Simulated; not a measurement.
# HfF6Rb2, PBE: a self-consistent calculation at fixed positions

Program: an electronic-structure code (development build), plane waves with its own PAW datasets. The cell is strained, with displaced atoms. It was generated, and needn't be a real material.

## Input

Lengths are in Å, energies in eV and positions fractional. Keys for the starting density, mixing and convergence are left out.

```yaml
crystal:
  lattice:
    - [5.98391, -0.04678, -0.044315]
    - [-3.032468, 5.263616, 0.036314]
    - [-0.034786, 0.012831, 4.724853]
  atoms:
    - { symbol: Hf, position: [0.997309, 0.022639, 0.031727] }
    - { symbol: F, position: [0.149226, 0.811619, 0.211876] }
    - { symbol: F, position: [0.176294, 0.347977, 0.233949] }
    - { symbol: F, position: [0.700952, 0.848857, 0.222796] }
    - { symbol: F, position: [0.857703, 0.176806, 0.821934] }
    - { symbol: F, position: [0.333195, 0.192449, 0.788072] }
    - { symbol: F, position: [0.784355, 0.643481, 0.788915] }
    - { symbol: Rb, position: [0.353413, 0.677437, 0.674046] }
    - { symbol: Rb, position: [0.680593, 0.342704, 0.283902] }
kpoints:
  mp_grid: { grid: [4, 4, 4], shift: [0.5, 0.5, 0.5] }
magnetization:
  spin_polarized: false
scf:
  occupations: { method: fermi_dirac }
  lower_state_search: "off"
hamiltonian:
  pseudopotentials: { kind: paw }
  xc: pbe
basis:
  ecutwfc: 420
```

## Result

- Free energy: -27118.5744 eV per cell, -3013.1749 eV per atom (its zero depends on the PAW datasets)
- Energy extrapolated to zero smearing: -27118.5744 eV per cell
- Valence electrons: 86
- k-points at the start of the run: 32
- Spin: not polarised

Electrons near each atom are the smooth valence density's integral over a sphere (radii in Å: Hf 1.40, F 0.96, Rb 1.40). The spheres may overlap, only waves up to 11 Å⁻¹ are summed, and the values aren't ionic charges.

| Atom | Electrons |
|---|---|
| Hf 1 | 25.08 |
| F 2 | 6.73 |
| F 3 | 6.76 |
| F 4 | 6.86 |
| F 5 | 6.84 |
| F 6 | 6.72 |
| F 7 | 6.69 |
| Rb 8 | 7.48 |
| Rb 9 | 7.47 |

Long-wave Fourier components of the smooth valence density, as its integral over the cell times exp(-iG·r), in electrons:

| h k l | d, Å | Re | Im |
|---|---|---|---|
| 0 1 0 | 5.240 | 18.7 | -3.45 |
| 1 -1 0 | 5.231 | 24.4 | 4.81 |
| 1 0 0 | 5.161 | 22.1 | 1.97 |
| 0 0 1 | 4.724 | 25.9 | -5.38 |
| 1 -1 -1 | 3.533 | 19.3 | 3.31 |
| 0 1 1 | 3.518 | 23.8 | -9.04 |
| 1 0 -1 | 3.503 | 23.5 | 9.67 |
| 0 1 -1 | 3.500 | 19.1 | -0.34 |
| 1 -1 1 | 3.479 | 22.2 | 0.82 |
| 1 0 1 | 3.467 | 21.1 | -4.30 |
| 1 -2 0 | 3.037 | 13.8 | 7.31 |
| 1 1 0 | 2.997 | 15.0 | -2.43 |
| 2 -1 0 | 2.991 | 14.2 | 5.91 |
| 0 2 0 | 2.620 | -3.41 | -3.22 |

This state isn't known to be the ground state.
